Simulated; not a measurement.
# S4Cl4Nb2, a composed functional +U: a self-consistent calculation at fixed positions

Program: an electronic-structure code (development build), plane waves with its own PAW datasets. The cell matches entry 1540014 of the Crystallography Open Database, at 1.033 times its volume per atom.

## Input

Lengths are in Å, energies in eV and positions fractional. Keys for the starting density, mixing and convergence are left out.

```yaml
crystal:
  lattice:
    - [-0.765194, 0.0, 6.32324]
    - [-0.382597, -5.616796, 3.16162]
    - [5.987283, 0.0, 3.16162]
  atoms:
    - { symbol: S, position: [0.856, 0.0, 0.326] }
    - { symbol: S, position: [0.144, 0.0, 0.674] }
    - { symbol: Cl, position: [0.431, 0.584, 0.234] }
    - { symbol: Cl, position: [0.985, 0.584, 0.766] }
    - { symbol: Cl, position: [0.569, 0.416, 0.766] }
    - { symbol: Cl, position: [0.015, 0.416, 0.234] }
    - { symbol: Nb, position: [0.13, 0.74, 0.0] }
    - { symbol: Nb, position: [0.87, 0.26, 0.0] }
    - { symbol: S, position: [0.657, 0.0, 0.146] }
    - { symbol: S, position: [0.343, 0.0, 0.854] }
kpoints:
  mp_grid: { grid: [4, 3, 3], shift: [0.0, 0.0, 0.0] }
magnetization:
  spin_polarized: false
scf:
  occupations: { method: tetrahedron }
  lower_state_search: "off"
hamiltonian:
  pseudopotentials: { kind: paw }
  xc: { exchange: b88, correlation: pbe }
  hubbard: { projectors: atomic, sites: [{ species: Nb, l: d, u_eff: 2.53 }] }
basis:
  ecutwfc: 420
```

## Result

- Free energy: -17093.3190 eV per cell, -1709.3319 eV per atom (its zero depends on the PAW datasets)
- Valence electrons: 78
- k-points at the start of the run: 19
- Spin: not polarised

Electrons near each atom are the smooth valence density's integral over a sphere (radii in Å: S 1.32, Cl 1.28, Nb 1.40). The spheres may overlap, only waves up to 11 Å⁻¹ are summed, and the values aren't ionic charges.

| Atom | Electrons |
|---|---|
| S 1 | 5.45 |
| S 2 | 5.45 |
| Cl 3 | 6.22 |
| Cl 4 | 6.22 |
| Cl 5 | 6.22 |
| Cl 6 | 6.22 |
| Nb 7 | 11.31 |
| Nb 8 | 11.31 |
| S 9 | 5.46 |
| S 10 | 5.46 |

Eigenvalues of the Hubbard occupation matrices (for one spin):

- Nb 7 4d: 0.45 0.52 0.55 0.61 0.71
- Nb 8 4d: 0.45 0.52 0.55 0.61 0.71

Long-wave Fourier components of the smooth valence density, as its integral over the cell times exp(-iG·r), in electrons:

| h k l | d, Å | Re | Im |
|---|---|---|---|
| 0 0 1 | 6.324 | 25.6 | 0.00 |
| 0 1 0 | 5.617 | -2.55 | 0.00 |
| 1 0 0 | 5.257 | 15.5 | 0.00 |
| 1 1 0 | 5.257 | 15.5 | 0.00 |
| 1 0 1 | 4.869 | 14.5 | 0.00 |
| 1 1 1 | 4.869 | 14.5 | 0.00 |
| 0 1 1 | 4.199 | -1.44 | 0.00 |
| 0 1 -1 | 4.199 | -1.44 | 0.00 |
| 1 0 -1 | 3.531 | 2.56 | 0.00 |
| 1 1 -1 | 3.531 | 2.56 | 0.00 |
| 1 0 2 | 3.191 | 8.30 | 0.00 |
| 1 1 2 | 3.191 | 8.30 | 0.00 |
| 1 -1 0 | 3.169 | -12.0 | 0.00 |
| 1 2 0 | 3.169 | -12.0 | 0.00 |

This state isn't known to be the ground state.
